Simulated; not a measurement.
# B2Ni3Hf, PBE: a self-consistent calculation at fixed positions

Program: an electronic-structure code (development build), plane waves with its own PAW datasets. The cell is a known structure type with other elements put in, then strained and with its atoms displaced. It was generated, and needn't be a real material.

## Input

Lengths are in Å, energies in eV and positions fractional. Keys for the starting density, mixing and convergence are left out.

```yaml
crystal:
  lattice:
    - [2.514028, 4.216664, -0.013108]
    - [-2.176871, 4.022006, 0.04072]
    - [-0.033765, 0.01, 3.121787]
  atoms:
    - { symbol: B, position: [0.34428, 0.324796, 0.998887] }
    - { symbol: B, position: [0.674606, 0.658513, 0.995087] }
    - { symbol: Ni, position: [0.511572, 0.496949, 0.491777] }
    - { symbol: Ni, position: [0.497665, 0.000508, 0.506011] }
    - { symbol: Ni, position: [0.004438, 0.495188, 0.492542] }
    - { symbol: Hf, position: [0.002542, 0.99338, 0.011882] }
kpoints:
  mp_grid: { grid: [4, 5, 6], shift: [0.5, 0.0, 0.0] }
magnetization:
  spin_polarized: false
scf:
  occupations: { method: fermi_dirac }
  lower_state_search: "off"
hamiltonian:
  pseudopotentials: { kind: paw }
  xc: pbe
basis:
  ecutwfc: 420
```

## Result

- Free energy: -33554.7584 eV per cell, -5592.4597 eV per atom (its zero depends on the PAW datasets)
- Energy extrapolated to zero smearing: -33554.6923 eV per cell
- Valence electrons: 86
- k-points at the start of the run: 60
- Spin: not polarised

Electrons near each atom are the smooth valence density's integral over a sphere (radii in Å: B 1.15, Ni 1.38, Hf 1.40). The spheres may overlap, only waves up to 11 Å⁻¹ are summed, and the values aren't ionic charges.

| Atom | Electrons |
|---|---|
| B 1 | 3.10 |
| B 2 | 3.12 |
| Ni 3 | 18.60 |
| Ni 4 | 18.72 |
| Ni 5 | 18.51 |
| Hf 6 | 24.04 |

Long-wave Fourier components of the smooth valence density, as its integral over the cell times exp(-iG·r), in electrons:

| h k l | d, Å | Re | Im |
|---|---|---|---|
| 1 0 0 | 4.218 | 3.30 | 0.26 |
| 1 1 0 | 4.109 | 3.24 | -0.50 |
| 0 1 0 | 3.929 | 3.12 | -0.06 |
| 0 0 1 | 3.121 | -20.9 | -2.12 |
| 1 0 -1 | 2.529 | 26.5 | 1.03 |
| 1 1 1 | 2.495 | 26.4 | -0.45 |
| 1 0 1 | 2.489 | 26.2 | -2.10 |
| 1 1 -1 | 2.476 | 26.2 | 2.88 |
| 0 1 1 | 2.471 | 26.1 | 1.76 |
| 2 1 0 | 2.454 | 4.68 | 2.18 |
| 0 1 -1 | 2.417 | 25.7 | 0.65 |
| 1 -1 0 | 2.339 | 4.03 | -1.63 |
| 1 2 0 | 2.283 | 3.83 | 1.70 |
| 2 0 0 | 2.109 | 44.8 | -2.21 |

This state isn't known to be the ground state.
